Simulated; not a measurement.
# In2Co3S2, r2SCAN: a self-consistent calculation at fixed positions

Program: an electronic-structure code (development build), plane waves with its own PAW datasets. The cell is a slab in vacuum. It was generated, and needn't be a real material.

## Input

Lengths are in Å, energies in eV and positions fractional. Keys for the starting density, mixing and convergence are left out.

```yaml
crystal:
  lattice:
    - [5.503232, 0.0, 0.0]
    - [-2.642846, 5.003048, 0.0]
    - [0.0, 0.0, 13.111029]
  atoms:
    - { symbol: In, position: [0.910345, 0.990821, 0.029978] }
    - { symbol: Co, position: [0.465855, 0.577766, 0.057486], spin: 3.0 }
    - { symbol: Co, position: [0.735385, 0.659284, 0.208089], spin: 3.0 }
    - { symbol: Co, position: [0.921286, 0.553205, 0.039959], spin: 3.0 }
    - { symbol: S, position: [0.929139, 0.082399, 0.288114] }
    - { symbol: S, position: [0.546411, 0.279806, 0.136878] }
    - { symbol: In, position: [0.244165, 0.674438, 0.229617] }
kpoints:
  mp_grid: { grid: [4, 4, 1], shift: [0.0, 0.0, 0.0] }
magnetization:
  spin_polarized: true
scf:
  occupations: { method: fermi_dirac }
hamiltonian:
  pseudopotentials: { kind: paw }
  xc: r2scan
basis:
  ecutwfc: 500
```

## Result

- Free energy: -28426.3222 eV per cell, -4060.9032 eV per atom (its zero depends on the PAW datasets)
- Energy extrapolated to zero smearing: -28426.2590 eV per cell
- Valence electrons: 89
- k-points at the start of the run: 10
- Spin: collinear
- Total spin moment of the cell: about 5.9 μB

Electrons near each atom are the smooth valence density's integral over a sphere (radii in Å: In 1.40, Co 1.39, S 1.32). The spheres may overlap, only waves up to 11 Å⁻¹ are summed, and the values aren't ionic charges. The spin moments are the program's own, from other spheres that don't overlap.

| Atom | Electrons | Spin moment, μB |
|---|---|---|
| In 1 | 11.43 | -0.03 |
| Co 2 | 16.55 | 1.79 |
| Co 3 | 16.69 | 1.79 |
| Co 4 | 16.34 | 1.89 |
| S 5 | 5.10 | 0.10 |
| S 6 | 5.52 | 0.09 |
| In 7 | 11.27 | 0.01 |

Long-wave Fourier components of the smooth valence density, as its integral over the cell times exp(-iG·r), in electrons:

| h k l | d, Å | Re | Im |
|---|---|---|---|
| 0 0 1 | 13.111 | 52.3 | -50.9 |
| 0 0 2 | 6.556 | 6.42 | -35.7 |
| 0 1 0 | 5.003 | -26.7 | 27.7 |
| 1 0 0 | 4.866 | 6.02 | 17.3 |
| 1 -1 0 | 4.777 | 16.3 | 0.31 |
| 0 1 1 | 4.674 | -0.78 | 29.3 |
| 0 1 -1 | 4.674 | -39.3 | -1.35 |
| 1 0 1 | 4.562 | 12.1 | 12.4 |
| 1 0 -1 | 4.562 | -5.24 | 11.4 |
| 1 -1 1 | 4.489 | 10.1 | -10.5 |
| 1 -1 -1 | 4.489 | 11.3 | 7.22 |
| 0 0 3 | 4.370 | 10.8 | -8.03 |
| 0 1 2 | 3.977 | 7.57 | 12.2 |
| 0 1 -2 | 3.977 | -16.9 | -24.9 |

This state isn't known to be the ground state.
